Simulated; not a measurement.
# Ge2SmFe2, PBE +U: a self-consistent calculation at fixed positions

Program: an electronic-structure code (development build), plane waves with its own PAW datasets. The cell is a known structure type with other elements put in, at an estimated volume. It was generated, and needn't be a real material.

## Input

Lengths are in Å, energies in eV and positions fractional. Keys for the starting density, mixing and convergence are left out.

```yaml
crystal:
  lattice:
    - [0.0, 4.02381714, 0.0]
    - [4.02381714, 0.0, 0.0]
    - [2.01190857, 2.01190857, -5.33341856]
  atoms:
    - { symbol: Ge, position: [0.375, 0.375, 0.25], spin: 0.0 }
    - { symbol: Ge, position: [0.625, 0.625, 0.75], spin: 0.0 }
    - { symbol: Sm, position: [0.0, 0.0, 0.0], spin: 5.0 }
    - { symbol: Fe, position: [0.75, 0.25, 0.5], spin: -4.0 }
    - { symbol: Fe, position: [0.25, 0.75, 0.5], spin: 4.0 }
kpoints:
  mp_grid: { grid: [5, 5, 4], shift: [0.0, 0.0, 0.0] }
magnetization:
  spin_polarized: true
scf:
  occupations: { method: tetrahedron }
hamiltonian:
  pseudopotentials: { kind: paw }
  xc: pbe
  hubbard:
    projectors: atomic
    sites:
      - { species: Fe, l: d, u_eff: 4.49 }
      - { species: Sm, l: f, u_eff: 4.54 }
basis:
  ecutwfc: 420
```

## Result

- Free energy: -25791.4397 eV per cell, -5158.2879 eV per atom (its zero depends on the PAW datasets)
- Valence electrons: 76
- k-points at the start of the run: 51 (the crystal's symmetry wasn't imposed)
- Spin: collinear
- Total spin moment of the cell: about 5.9 μB

Electrons near each atom are the smooth valence density's integral over a sphere (radii in Å: Ge 1.40, Sm 1.40, Fe 1.40). The spheres may overlap, only waves up to 11 Å⁻¹ are summed, and the values aren't ionic charges. The spin moments are the program's own, from other spheres that don't overlap.

| Atom | Electrons | Spin moment, μB |
|---|---|---|
| Ge 1 | 13.35 | -0.03 |
| Ge 2 | 13.35 | 0.00 |
| Sm 3 | 13.87 | 5.69 |
| Fe 4 | 15.74 | -2.60 |
| Fe 5 | 15.74 | 2.59 |

Long-wave Fourier components of the smooth valence density, as its integral over the cell times exp(-iG·r), in electrons:

| h k l | d, Å | Re | Im |
|---|---|---|---|
| 0 0 1 | 5.333 | -15.6 | -0.01 |
| 0 1 0 | 3.765 | -4.75 | -0.01 |
| 0 1 1 | 3.765 | -4.72 | 0.00 |
| 1 0 0 | 3.765 | -4.85 | -0.01 |
| 1 0 1 | 3.765 | -4.85 | 0.01 |
| 1 1 1 | 2.845 | 4.92 | -0.01 |
| 1 -1 0 | 2.845 | 4.91 | 0.01 |
| 0 0 2 | 2.667 | 10.9 | -0.01 |
| 0 1 2 | 2.664 | 20.5 | 0.00 |
| 0 1 -1 | 2.664 | 20.5 | 0.01 |
| 1 0 2 | 2.664 | 20.6 | -0.01 |
| 1 0 -1 | 2.664 | 20.6 | 0.01 |
| 1 1 0 | 2.510 | 27.6 | 0.01 |
| 1 1 2 | 2.510 | 27.6 | 0.01 |

This state isn't known to be the ground state. An open f shell has many self-consistent states, and a run often ends in a higher one.
